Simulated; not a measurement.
# O6Ti2Co2, r2SCAN: a self-consistent calculation at fixed positions

Program: an electronic-structure code (development build), plane waves with its own PAW datasets. The cell is a slab in vacuum. It was generated, and needn't be a real material.

## Input

Lengths are in Å, energies in eV and positions fractional. Keys for the starting density, mixing and convergence are left out.

```yaml
crystal:
  lattice:
    - [7.530863, 0.0, 0.0]
    - [0.026084, -5.132264, 0.0]
    - [0.0, 0.0, 15.655044]
  atoms:
    - { symbol: O, position: [0.229446, 0.322945, 0.15689] }
    - { symbol: O, position: [0.415642, 0.850727, 0.086835] }
    - { symbol: O, position: [0.600046, 0.29872, 0.014803] }
    - { symbol: O, position: [0.316193, 0.181779, 0.012705] }
    - { symbol: O, position: [0.14439, 0.604621, 0.081124] }
    - { symbol: O, position: [0.962952, 0.206128, 0.147419] }
    - { symbol: Ti, position: [0.192478, 0.00488, 0.109399], spin: 1.0 }
    - { symbol: Ti, position: [0.359709, 0.499553, 0.062552], spin: 1.0 }
    - { symbol: Co, position: [0.867568, 0.483028, 0.069944], spin: 3.0 }
    - { symbol: Co, position: [0.692662, 0.017485, 0.109899], spin: 3.0 }
kpoints:
  mp_grid: { grid: [3, 4, 1], shift: [0.5, 0.0, 0.0] }
magnetization:
  spin_polarized: true
scf:
  occupations: { method: fermi_dirac, width: 0.0923 }
hamiltonian:
  pseudopotentials: { kind: paw }
  xc: r2scan
basis:
  ecutwfc: 500
```

## Result

- Free energy: -18678.2873 eV per cell, -1867.8287 eV per atom (its zero depends on the PAW datasets)
- Energy extrapolated to zero smearing: -18678.2745 eV per cell
- Valence electrons: 94
- k-points at the start of the run: 7
- Spin: collinear
- Total spin moment of the cell: about 6.0 μB

Electrons near each atom are the smooth valence density's integral over a sphere (radii in Å: O 0.95, Ti 1.40, Co 1.39). The spheres may overlap, only waves up to 11 Å⁻¹ are summed, and the values aren't ionic charges. The spin moments are the program's own, from other spheres that don't overlap.

| Atom | Electrons | Spin moment, μB |
|---|---|---|
| O 1 | 5.68 | 0.11 |
| O 2 | 5.75 | 0.04 |
| O 3 | 5.44 | 0.39 |
| O 4 | 5.66 | 0.10 |
| O 5 | 5.78 | 0.07 |
| O 6 | 5.54 | 0.26 |
| Ti 7 | 11.66 | -0.02 |
| Ti 8 | 12.24 | -0.01 |
| Co 9 | 15.90 | 2.43 |
| Co 10 | 15.73 | 2.45 |

Long-wave Fourier components of the smooth valence density, as the integral over the cell of the density times exp(-iG·r), in electrons:

| h k l | d, Å | Re | Im |
|---|---|---|---|
| 0 0 1 | 15.655 | 76.8 | -46.3 |
| 0 0 2 | 7.827 | 36.2 | -69.1 |
| 1 0 0 | 7.531 | -0.05 | -5.49 |
| 1 0 1 | 6.786 | -4.99 | -8.36 |
| 1 0 -1 | 6.786 | 0.14 | 0.63 |
| 1 0 2 | 5.427 | -9.44 | -5.90 |
| 1 0 -2 | 5.427 | -5.10 | 4.03 |
| 0 0 3 | 5.218 | -4.33 | -61.9 |
| 0 1 0 | 5.132 | -1.41 | -16.6 |
| 0 1 1 | 4.877 | -11.3 | -16.5 |
| 0 1 -1 | 4.877 | 3.13 | -8.33 |
| 0 1 2 | 4.292 | -17.7 | -7.92 |
| 0 1 -2 | 4.292 | -3.00 | -0.26 |
| 1 0 3 | 4.289 | -9.51 | -1.54 |

This state isn't known to be the ground state.
